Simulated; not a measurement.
# InCa2Cl6Nd, PBE: a self-consistent calculation at fixed positions

Program: an electronic-structure code (development build), plane waves with its own PAW datasets. The cell is a known structure type with other elements put in, at an estimated volume. It was generated, and needn't be a real material.

## Input

Lengths are in Å, energies in eV and positions fractional. Keys for the starting density, mixing and convergence are left out.

```yaml
crystal:
  lattice:
    - [0.0, 5.127667, 5.127667]
    - [5.127667, 0.0, 5.127667]
    - [5.127667, 5.127667, 0.0]
  atoms:
    - { symbol: In, position: [0.5, 0.5, 0.5] }
    - { symbol: Ca, position: [0.25, 0.25, 0.25] }
    - { symbol: Ca, position: [0.75, 0.75, 0.75] }
    - { symbol: Cl, position: [0.73859, 0.26141, 0.26141] }
    - { symbol: Cl, position: [0.26141, 0.73859, 0.26141] }
    - { symbol: Cl, position: [0.26141, 0.73859, 0.73859] }
    - { symbol: Cl, position: [0.73859, 0.26141, 0.73859] }
    - { symbol: Cl, position: [0.26141, 0.26141, 0.73859] }
    - { symbol: Cl, position: [0.73859, 0.73859, 0.26141] }
    - { symbol: Nd, position: [0.0, 0.0, 0.0], spin: 3.0 }
kpoints:
  mp_grid: { grid: [3, 3, 3], shift: [0.0, 0.0, 0.0] }
magnetization:
  spin_polarized: true
  magnetic_field: -45.12
scf:
  occupations: { method: methfessel_paxton, width: 0.0123 }
hamiltonian:
  pseudopotentials: { kind: paw }
  xc: pbe
basis:
  ecutwfc: 420
```

## Result

- Free energy: -23049.6693 eV per cell, -2304.9669 eV per atom (its zero depends on the PAW datasets)
- Energy extrapolated to zero smearing: -23049.6693 eV per cell
- Valence electrons: 89
- k-points at the start of the run: 14 (the crystal's symmetry wasn't imposed)
- Spin: collinear
- Total spin moment of the cell: about -3.7 μB

Electrons near each atom are the smooth valence density's integral over a sphere (radii in Å: In 1.40, Ca 1.40, Cl 1.28, Nd 1.40). The spheres may overlap, only waves up to 11 Å⁻¹ are summed, and the values aren't ionic charges. The spin moments are the program's own, from other spheres that don't overlap.

| Atom | Electrons | Spin moment, μB |
|---|---|---|
| In 1 | 11.84 | 0.02 |
| Ca 2 | 8.24 | -0.02 |
| Ca 3 | 8.24 | -0.02 |
| Cl 4 | 6.31 | 0.01 |
| Cl 5 | 6.31 | 0.01 |
| Cl 6 | 6.31 | 0.01 |
| Cl 7 | 6.31 | 0.01 |
| Cl 8 | 6.31 | 0.01 |
| Cl 9 | 6.31 | 0.01 |
| Nd 10 | 11.78 | -3.44 |

Long-wave Fourier components of the smooth valence density, as its integral over the cell times exp(-iG·r), in electrons:

| h k l | d, Å | Re | Im |
|---|---|---|---|
| 0 0 1 | 5.921 | -2.35 | 0.00 |
| 0 1 0 | 5.921 | -2.35 | 0.00 |
| 1 0 0 | 5.921 | -2.35 | 0.00 |
| 1 1 1 | 5.921 | -2.35 | 0.00 |
| 0 1 1 | 5.128 | 16.9 | 0.00 |
| 1 0 1 | 5.128 | 16.9 | 0.00 |
| 1 1 0 | 5.128 | 16.9 | 0.00 |
| 0 1 -1 | 3.626 | 20.9 | 0.00 |
| 1 0 -1 | 3.626 | 20.9 | 0.00 |
| 1 1 2 | 3.626 | 20.9 | 0.00 |
| 1 -1 0 | 3.626 | 20.9 | 0.00 |
| 1 2 1 | 3.626 | 20.9 | 0.00 |
| 2 1 1 | 3.626 | 20.9 | 0.00 |
| 0 1 2 | 3.092 | -0.29 | 0.00 |

This state isn't known to be the ground state. An open f shell has many self-consistent states, and a run often ends in a higher one.
